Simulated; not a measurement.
# GaTiFe2, a composed functional: a self-consistent calculation at fixed positions

Program: an electronic-structure code (development build), plane waves with its own PAW datasets. The cell is strained, with displaced atoms. It was generated, and needn't be a real material.

## Input

Lengths are in Å, energies in eV and positions fractional. Keys for the starting density, mixing and convergence are left out.

```yaml
crystal:
  lattice:
    - [0.034731, 3.030591, 2.998693]
    - [2.971974, 0.044733, 2.98869]
    - [3.046928, 3.095543, -0.030221]
  atoms:
    - { symbol: Ga, position: [0.976069, 0.03209, 0.994532] }
    - { symbol: Ti, position: [0.499763, 0.448765, 0.53485] }
    - { symbol: Fe, position: [0.18327, 0.302287, 0.289365] }
    - { symbol: Fe, position: [0.752539, 0.761939, 0.758312] }
kpoints:
  mp_grid: { grid: [5, 5, 5], shift: [0.5, 0.5, 0.5] }
magnetization:
  spin_polarized: false
scf:
  occupations: { method: gaussian, width: 0.2582 }
  lower_state_search: "off"
hamiltonian:
  pseudopotentials: { kind: paw }
  xc: { exchange: r2scan, correlation: pbe }
basis:
  ecutwfc: 500
```

## Result

- Free energy: -15264.0755 eV per cell, -3816.0189 eV per atom (its zero depends on the PAW datasets)
- Energy extrapolated to zero smearing: -15264.0109 eV per cell
- Valence electrons: 57
- k-points at the start of the run: 63
- Spin: not polarised

Electrons near each atom are the smooth valence density's integral over a sphere (radii in Å: Ga 1.40, Ti 1.40, Fe 1.40). The spheres may overlap, only waves up to 11 Å⁻¹ are summed, and the values aren't ionic charges.

| Atom | Electrons |
|---|---|
| Ga 1 | 12.38 |
| Ti 2 | 11.10 |
| Fe 3 | 15.85 |
| Fe 4 | 15.86 |

Long-wave Fourier components of the smooth valence density, as the integral over the cell of the density times exp(-iG·r), in electrons:

| h k l | d, Å | Re | Im |
|---|---|---|---|
| 0 0 1 | 3.545 | -0.55 | 2.51 |
| 1 1 1 | 3.498 | 1.91 | -1.06 |
| 1 0 0 | 3.445 | 6.88 | 2.55 |
| 0 1 0 | 3.429 | -1.14 | -3.91 |
| 1 0 1 | 3.039 | -6.76 | -1.11 |
| 1 1 0 | 3.009 | -6.89 | 1.88 |
| 0 1 1 | 2.990 | -4.78 | 6.99 |
| 1 1 2 | 2.171 | 29.8 | -5.79 |
| 0 1 -1 | 2.145 | 29.4 | 0.04 |
| 1 0 -1 | 2.135 | 28.1 | 7.79 |
| 2 1 1 | 2.131 | 29.6 | 2.41 |
| 1 2 1 | 2.107 | 28.0 | -5.47 |
| 1 -1 0 | 2.094 | 26.6 | 7.34 |
| 1 0 2 | 1.852 | 2.11 | 3.29 |

This state isn't known to be the ground state. Spin polarisation was switched off, and a magnetic state may lie much lower.
